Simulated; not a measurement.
# S8Nb4Sn4, PBE: a self-consistent calculation at fixed positions

Program: an electronic-structure code (development build), plane waves with its own PAW datasets. The cell is strained, with displaced atoms. It was generated, and needn't be a real material.

## Input

Lengths are in Å, energies in eV and positions fractional. Keys for the starting density, mixing and convergence are left out.

```yaml
crystal:
  lattice:
    - [5.011338, 2.899861, 0.012464]
    - [-1.648903, 2.862548, 0.00312]
    - [3.354533, 0.051578, 17.261782]
  atoms:
    - { symbol: S, position: [0.425822, 0.580766, 0.159375] }
    - { symbol: S, position: [0.91378, 0.092362, 0.158819] }
    - { symbol: S, position: [0.172139, 0.816961, 0.660729] }
    - { symbol: S, position: [0.662416, 0.33991, 0.659095] }
    - { symbol: S, position: [0.337707, 0.662177, 0.339434] }
    - { symbol: S, position: [0.834205, 0.169206, 0.340565] }
    - { symbol: S, position: [0.081586, 0.91597, 0.839835] }
    - { symbol: S, position: [0.576066, 0.426998, 0.840094] }
    - { symbol: Nb, position: [0.04672, 0.623201, 0.250911] }
    - { symbol: Nb, position: [0.549068, 0.123969, 0.251306] }
    - { symbol: Nb, position: [0.462105, 0.859469, 0.748068] }
    - { symbol: Nb, position: [0.964978, 0.381675, 0.749008] }
    - { symbol: Sn, position: [0.002775, 0.006963, 0.001037] }
    - { symbol: Sn, position: [0.499149, 0.504762, 0.00061] }
    - { symbol: Sn, position: [0.250386, 0.741497, 0.498282] }
    - { symbol: Sn, position: [0.7406, 0.247854, 0.501266] }
kpoints:
  mp_grid: { grid: [3, 6, 1], shift: [0.5, 0.5, 0.0] }
magnetization:
  spin_polarized: false
scf:
  occupations: { method: fermi_dirac }
  lower_state_search: "off"
hamiltonian:
  pseudopotentials: { kind: paw }
  xc: pbe
basis:
  ecutwfc: 420
```

## Result

- Free energy: -49536.5267 eV per cell, -3096.0329 eV per atom (its zero depends on the PAW datasets)
- Energy extrapolated to zero smearing: -49536.4420 eV per cell
- Valence electrons: 156
- k-points at the start of the run: 9
- Spin: not polarised

Electrons near each atom are the smooth valence density's integral over a sphere (radii in Å: S 1.32, Nb 1.40, Sn 1.40). The spheres may overlap, only waves up to 11 Å⁻¹ are summed, and the values aren't ionic charges.

| Atom | Electrons |
|---|---|
| S 1 | 5.49 |
| S 2 | 5.50 |
| S 3 | 5.55 |
| S 4 | 5.54 |
| S 5 | 5.54 |
| S 6 | 5.53 |
| S 7 | 5.50 |
| S 8 | 5.49 |
| Nb 9 | 11.50 |
| Nb 10 | 11.57 |
| Nb 11 | 11.58 |
| Nb 12 | 11.53 |
| Sn 13 | 12.10 |
| Sn 14 | 12.10 |
| Sn 15 | 12.10 |
| Sn 16 | 12.11 |

Long-wave Fourier components of the smooth valence density, as the integral over the cell of the density times exp(-iG·r), in electrons:

| h k l | d, Å | Re | Im |
|---|---|---|---|
| 0 0 1 | 17.257 | -0.36 | -0.15 |
| 0 0 2 | 8.629 | -14.4 | -0.35 |
| 0 0 3 | 5.752 | 1.03 | -0.61 |
| 1 0 1 | 5.714 | 1.54 | -0.21 |
| 1 0 0 | 5.706 | -1.22 | -0.24 |
| 1 0 2 | 5.181 | 0.07 | 0.14 |
| 1 0 -1 | 5.163 | 0.17 | -0.08 |
| 1 0 3 | 4.446 | -0.50 | -0.75 |
| 1 0 -2 | 4.427 | -1.06 | -0.35 |
| 0 0 4 | 4.314 | 57.6 | -0.28 |
| 1 0 4 | 3.762 | 0.44 | -0.80 |
| 1 0 -3 | 3.746 | 1.09 | -0.19 |
| 0 0 5 | 3.451 | -1.41 | -0.55 |
| 0 1 0 | 3.289 | -1.84 | 0.70 |

This state isn't known to be the ground state.
